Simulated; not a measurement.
# Eu4Zn4As6, a composed functional: a self-consistent calculation at fixed positions

Program: an electronic-structure code (development build), plane waves with its own PAW datasets. The cell is disordered. It was generated, and needn't be a real material.

## Input

Lengths are in Å, energies in eV and positions fractional. Keys for the starting density, mixing and convergence are left out.

```yaml
crystal:
  lattice:
    - [6.781297, -0.031809, -1.163358]
    - [-0.43793, 7.938321, 0.23677]
    - [-0.33075, 0.188567, 6.833002]
  atoms:
    - { symbol: Eu, position: [0.115581, 0.223214, 0.443562] }
    - { symbol: Eu, position: [0.726392, 0.965479, 0.057937] }
    - { symbol: Eu, position: [0.377071, 0.568529, 0.877085] }
    - { symbol: Eu, position: [0.642346, 0.823203, 0.549142] }
    - { symbol: Zn, position: [0.755665, 0.406856, 0.154179] }
    - { symbol: Zn, position: [0.039458, 0.311701, 0.978259] }
    - { symbol: Zn, position: [0.032311, 0.769063, 0.393136] }
    - { symbol: Zn, position: [0.306598, 0.574109, 0.317434] }
    - { symbol: As, position: [0.192768, 0.961946, 0.133074] }
    - { symbol: As, position: [0.766123, 0.194782, 0.67569] }
    - { symbol: As, position: [0.347961, 0.172318, 0.889373] }
    - { symbol: As, position: [0.525529, 0.185885, 0.319599] }
    - { symbol: As, position: [0.91115, 0.510396, 0.610601] }
    - { symbol: As, position: [0.104135, 0.910555, 0.745569] }
kpoints:
  mp_grid: { grid: [3, 3, 3], shift: [0.0, 0.0, 0.0] }
magnetization:
  spin_polarized: false
scf:
  occupations: { method: fermi_dirac, width: 0.0788 }
  lower_state_search: "off"
hamiltonian:
  pseudopotentials: { kind: paw }
  xc: { exchange: { pbe: 0.81, rpbe: 0.19 }, correlation: pbesol }
basis:
  ecutwfc: 420
```

## Result

- Free energy: -77581.8569 eV per cell, -5541.5612 eV per atom (its zero depends on the PAW datasets)
- Energy extrapolated to zero smearing: -77580.8990 eV per cell
- Valence electrons: 206
- k-points at the start of the run: 14
- Spin: not polarised

Electrons near each atom are the smooth valence density's integral over a sphere (radii in Å: Eu 1.40, Zn 1.40, As 1.40). The spheres may overlap, only waves up to 11 Å⁻¹ are summed, and the values aren't ionic charges.

| Atom | Electrons |
|---|---|
| Eu 1 | 14.75 |
| Eu 2 | 14.74 |
| Eu 3 | 14.71 |
| Eu 4 | 14.75 |
| Zn 5 | 11.04 |
| Zn 6 | 11.18 |
| Zn 7 | 11.20 |
| Zn 8 | 11.03 |
| As 9 | 13.97 |
| As 10 | 13.99 |
| As 11 | 14.02 |
| As 12 | 13.94 |
| As 13 | 13.91 |
| As 14 | 13.95 |

Long-wave Fourier components of the smooth valence density, as its integral over the cell times exp(-iG·r), in electrons:

| h k l | d, Å | Re | Im |
|---|---|---|---|
| 0 1 0 | 7.929 | 16.3 | -18.9 |
| 1 0 0 | 6.708 | 14.5 | -7.42 |
| 0 0 1 | 6.674 | -2.75 | 0.76 |
| 1 0 -1 | 5.335 | -8.59 | -22.6 |
| 1 -1 0 | 5.258 | -4.71 | -0.58 |
| 0 1 1 | 5.229 | 6.54 | -13.5 |
| 1 1 0 | 4.994 | 3.08 | 1.89 |
| 0 1 -1 | 4.991 | 9.72 | -11.1 |
| 1 -1 -1 | 4.598 | 16.5 | -1.42 |
| 1 0 1 | 4.295 | -16.4 | -6.30 |
| 1 1 -1 | 4.272 | 3.81 | -4.26 |
| 0 2 0 | 3.964 | -3.09 | 0.35 |
| 1 -1 1 | 3.781 | -2.62 | 5.14 |
| 1 1 1 | 3.771 | 19.9 | -4.47 |

This state isn't known to be the ground state.
